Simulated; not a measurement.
# Ge4Rh8, PBE: a self-consistent calculation at fixed positions

Program: an electronic-structure code (development build), plane waves with its own PAW datasets. The cell matches entry 9009208 of the Crystallography Open Database, at 1.015 times its volume per atom.

## Input

Lengths are in Å, energies in eV and positions fractional. Keys for the starting density, mixing and convergence are left out.

```yaml
crystal:
  lattice:
    - [7.606853, 0.0, 0.0]
    - [0.0, 5.466483, 0.0]
    - [0.0, 0.0, 4.019473]
  atoms:
    - { symbol: Ge, position: [0.605, 0.713, 0.25] }
    - { symbol: Ge, position: [0.395, 0.287, 0.75] }
    - { symbol: Ge, position: [0.105, 0.787, 0.75] }
    - { symbol: Ge, position: [0.895, 0.213, 0.25] }
    - { symbol: Rh, position: [0.207, 0.029, 0.25] }
    - { symbol: Rh, position: [0.793, 0.971, 0.75] }
    - { symbol: Rh, position: [0.707, 0.471, 0.75] }
    - { symbol: Rh, position: [0.293, 0.529, 0.25] }
    - { symbol: Rh, position: [0.571, 0.163, 0.25] }
    - { symbol: Rh, position: [0.429, 0.837, 0.75] }
    - { symbol: Rh, position: [0.071, 0.337, 0.75] }
    - { symbol: Rh, position: [0.929, 0.663, 0.25] }
kpoints:
  mp_grid: { grid: [3, 4, 5], shift: [0.5, 0.0, 0.0] }
magnetization:
  spin_polarized: false
scf:
  occupations: { method: fermi_dirac }
  lower_state_search: "off"
hamiltonian:
  pseudopotentials: { kind: paw }
  xc: pbe
basis:
  ecutwfc: 420
```

## Result

- Free energy: -68408.5523 eV per cell, -5700.7127 eV per atom (its zero depends on the PAW datasets)
- Energy extrapolated to zero smearing: -68408.3998 eV per cell
- Valence electrons: 192
- k-points at the start of the run: 18
- Spin: not polarised

Electrons near each atom are the smooth valence density's integral over a sphere (radii in Å: Ge 1.40, Rh 1.40). The spheres may overlap, only waves up to 11 Å⁻¹ are summed, and the values aren't ionic charges.

| Atom | Electrons |
|---|---|
| Ge 1 | 13.46 |
| Ge 2 | 13.46 |
| Ge 3 | 13.46 |
| Ge 4 | 13.46 |
| Rh 5 | 16.40 |
| Rh 6 | 16.40 |
| Rh 7 | 16.40 |
| Rh 8 | 16.40 |
| Rh 9 | 16.52 |
| Rh 10 | 16.52 |
| Rh 11 | 16.52 |
| Rh 12 | 16.52 |

Long-wave Fourier components of the smooth valence density, as its integral over the cell times exp(-iG·r), in electrons:

| h k l | d, Å | Re | Im |
|---|---|---|---|
| 1 1 0 | 4.439 | -2.87 | 0.00 |
| 1 -1 0 | 4.439 | -2.87 | 0.00 |
| 2 0 0 | 3.803 | -0.75 | 0.00 |
| 2 1 0 | 3.122 | 3.56 | 0.00 |
| 2 -1 0 | 3.122 | -3.56 | 0.00 |
| 1 1 1 | 2.979 | 1.20 | 0.00 |
| 1 1 -1 | 2.979 | -1.20 | 0.00 |
| 1 -1 1 | 2.979 | -1.20 | 0.00 |
| 1 -1 -1 | 2.979 | 1.20 | 0.00 |
| 0 2 0 | 2.733 | -13.8 | 0.00 |
| 1 2 0 | 2.572 | 11.2 | 0.00 |
| 1 -2 0 | 2.572 | -11.2 | 0.00 |
| 2 1 1 | 2.466 | -24.7 | 0.00 |
| 2 1 -1 | 2.466 | 24.7 | 0.00 |

This state isn't known to be the ground state.
